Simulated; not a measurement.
# B2Ce2, PBE +U: a self-consistent calculation at fixed positions

Program: an electronic-structure code (development build), plane waves with its own PAW datasets. The cell is a known structure type with other elements put in, at an estimated volume. It was generated, and needn't be a real material.

## Input

Lengths are in Å, energies in eV and positions fractional. Keys for the starting density, mixing and convergence are left out.

```yaml
crystal:
  lattice:
    - [2.66479924, 2.66479924, 5.32959848]
    - [5.32959848, 2.66479924, 2.66479924]
    - [2.66479924, 5.32959848, 2.66479924]
  atoms:
    - { symbol: B, position: [0.25, 0.25, 0.25] }
    - { symbol: B, position: [0.75, 0.75, 0.75] }
    - { symbol: Ce, position: [0.0, 0.0, 0.0], spin: 1.0 }
    - { symbol: Ce, position: [0.5, 0.5, 0.5], spin: 1.0 }
kpoints:
  mp_grid: { grid: [6, 6, 6], shift: [0.0, 0.0, 0.0] }
magnetization:
  spin_polarized: true
scf:
  occupations: { method: cold, width: 0.1936 }
hamiltonian:
  pseudopotentials: { kind: paw }
  xc: pbe
  hubbard:
    projectors: all-electron-ortho-atomic
    sites: [{ species: Ce, l: f, u: 4.66, j: 0.72 }]
basis:
  ecutwfc: 420
```

## Result

- Free energy: -13459.1342 eV per cell, -3364.7836 eV per atom (its zero depends on the PAW datasets)
- Energy extrapolated to zero smearing: -13459.1354 eV per cell
- Valence electrons: 30
- k-points at the start of the run: 112 (the crystal's symmetry wasn't imposed)
- Spin: collinear
- Total spin moment of the cell: about 3.4 μB

Electrons near each atom are the smooth valence density's integral over a sphere (radii in Å: B 1.15, Ce 1.40). The spheres may overlap, only waves up to 11 Å⁻¹ are summed, and the values aren't ionic charges. The spin moments are the program's own, from other spheres that don't overlap.

| Atom | Electrons | Spin moment, μB |
|---|---|---|
| B 1 | 2.61 | 0.30 |
| B 2 | 2.61 | 0.30 |
| Ce 3 | 9.47 | 0.98 |
| Ce 4 | 9.48 | 0.98 |

Long-wave Fourier components of the smooth valence density, as its integral over the cell times exp(-iG·r), in electrons:

| h k l | d, Å | Re | Im |
|---|---|---|---|
| 1 1 0 | 3.077 | 6.63 | 0.00 |
| 2 2 2 | 3.077 | 6.62 | 0.00 |
| 0 1 1 | 3.077 | 6.64 | 0.00 |
| 1 0 1 | 3.077 | 6.63 | 0.00 |
| 1 2 1 | 2.665 | 9.53 | 0.00 |
| 2 1 1 | 2.665 | 9.52 | 0.00 |
| 1 1 2 | 2.665 | 9.53 | 0.00 |
| 2 2 1 | 2.445 | 0.02 | 0.00 |
| 2 1 2 | 2.445 | 0.02 | 0.00 |
| 3 3 3 | 2.051 | -0.05 | 0.00 |
| 3 3 2 | 1.884 | 2.80 | 0.00 |
| 1 0 -1 | 1.884 | 2.83 | 0.00 |
| 2 3 3 | 1.884 | 2.81 | 0.00 |
| 0 1 -1 | 1.884 | 2.80 | 0.00 |

This state isn't known to be the ground state. An open f shell has many self-consistent states, and a run often ends in a higher one.
